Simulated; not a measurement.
# Hf10Ga6, a composed functional: a self-consistent calculation at fixed positions

Program: an electronic-structure code (development build), plane waves with its own PAW datasets. The cell is a crystal's, with a point defect. It was generated, and needn't be a real material.

## Input

Lengths are in Å, energies in eV and positions fractional. Keys for the starting density, mixing and convergence are left out.

```yaml
crystal:
  lattice:
    - [3.934521, 6.795678, 0.002753]
    - [-3.928555, 6.792233, -0.016516]
    - [0.013739, -0.005665, 5.596518]
  atoms:
    - { symbol: Hf, position: [0.329149, 0.33836, 0.015118] }
    - { symbol: Hf, position: [0.680713, 0.647293, 0.491665] }
    - { symbol: Hf, position: [0.675931, 0.67259, 0.99538] }
    - { symbol: Hf, position: [0.342254, 0.338619, 0.491837] }
    - { symbol: Ga, position: [0.626884, 0.377385, 0.250835] }
    - { symbol: Ga, position: [0.579547, 0.026263, 0.721152] }
    - { symbol: Ga, position: [0.994644, 0.602831, 0.246207] }
    - { symbol: Ga, position: [0.379407, 0.608059, 0.776735] }
    - { symbol: Ga, position: [0.389273, 0.005105, 0.259646] }
    - { symbol: Hf, position: [0.00339, 0.386973, 0.757465] }
    - { symbol: Ga, position: [0.239772, 0.750039, 0.270644] }
    - { symbol: Hf, position: [0.256219, 0.004617, 0.75954] }
    - { symbol: Hf, position: [0.98025, 0.271095, 0.243604] }
    - { symbol: Hf, position: [0.750307, 0.250283, 0.74384] }
    - { symbol: Hf, position: [0.749469, 0.997673, 0.239886] }
    - { symbol: Hf, position: [0.019276, 0.733034, 0.769708] }
kpoints:
  mp_grid: { grid: [3, 3, 3], shift: [0.5, 0.0, 0.0] }
magnetization:
  spin_polarized: false
scf:
  occupations: { method: fermi_dirac }
  lower_state_search: "off"
hamiltonian:
  pseudopotentials: { kind: paw }
  xc:
    exchange: { pbe: { weight: 1.0, kappa: 1.142, mu: 0.2517 } }
    correlation: lda
basis:
  ecutwfc: 420
```

## Result

- Free energy: -181601.5527 eV per cell, -11350.0970 eV per atom (its zero depends on the PAW datasets)
- Energy extrapolated to zero smearing: -181601.3520 eV per cell
- Valence electrons: 338
- k-points at the start of the run: 14
- Spin: not polarised

Electrons near each atom are the smooth valence density's integral over a sphere (radii in Å: Hf 1.40, Ga 1.40). The spheres may overlap, only waves up to 11 Å⁻¹ are summed, and the values aren't ionic charges.

| Atom | Electrons |
|---|---|
| Hf 1 | 24.33 |
| Hf 2 | 24.27 |
| Hf 3 | 24.25 |
| Hf 4 | 24.33 |
| Ga 5 | 12.62 |
| Ga 6 | 12.53 |
| Ga 7 | 12.63 |
| Ga 8 | 12.54 |
| Ga 9 | 12.40 |
| Hf 10 | 24.68 |
| Ga 11 | 11.90 |
| Hf 12 | 24.05 |
| Hf 13 | 24.16 |
| Hf 14 | 24.04 |
| Hf 15 | 23.98 |
| Hf 16 | 24.06 |

Long-wave Fourier components of the smooth valence density, as its integral over the cell times exp(-iG·r), in electrons:

| h k l | d, Å | Re | Im |
|---|---|---|---|
| 1 0 0 | 6.808 | 0.90 | 12.3 |
| 0 1 0 | 6.803 | -30.5 | -24.0 |
| 1 1 0 | 6.794 | -36.1 | -5.03 |
| 0 0 1 | 5.596 | 4.58 | 18.4 |
| 0 1 -1 | 4.333 | 4.05 | 9.75 |
| 1 0 1 | 4.330 | 23.6 | 6.80 |
| 1 1 -1 | 4.324 | -11.7 | -2.78 |
| 1 0 -1 | 4.316 | -10.7 | -11.7 |
| 1 1 1 | 4.315 | 5.01 | 5.09 |
| 0 1 1 | 4.311 | -3.69 | -1.66 |
| 1 -1 0 | 3.932 | 0.92 | -1.37 |
| 2 1 0 | 3.926 | 14.5 | -1.57 |
| 1 2 0 | 3.923 | 11.9 | -1.07 |
| 2 0 0 | 3.404 | -34.9 | 5.13 |

This state isn't known to be the ground state.
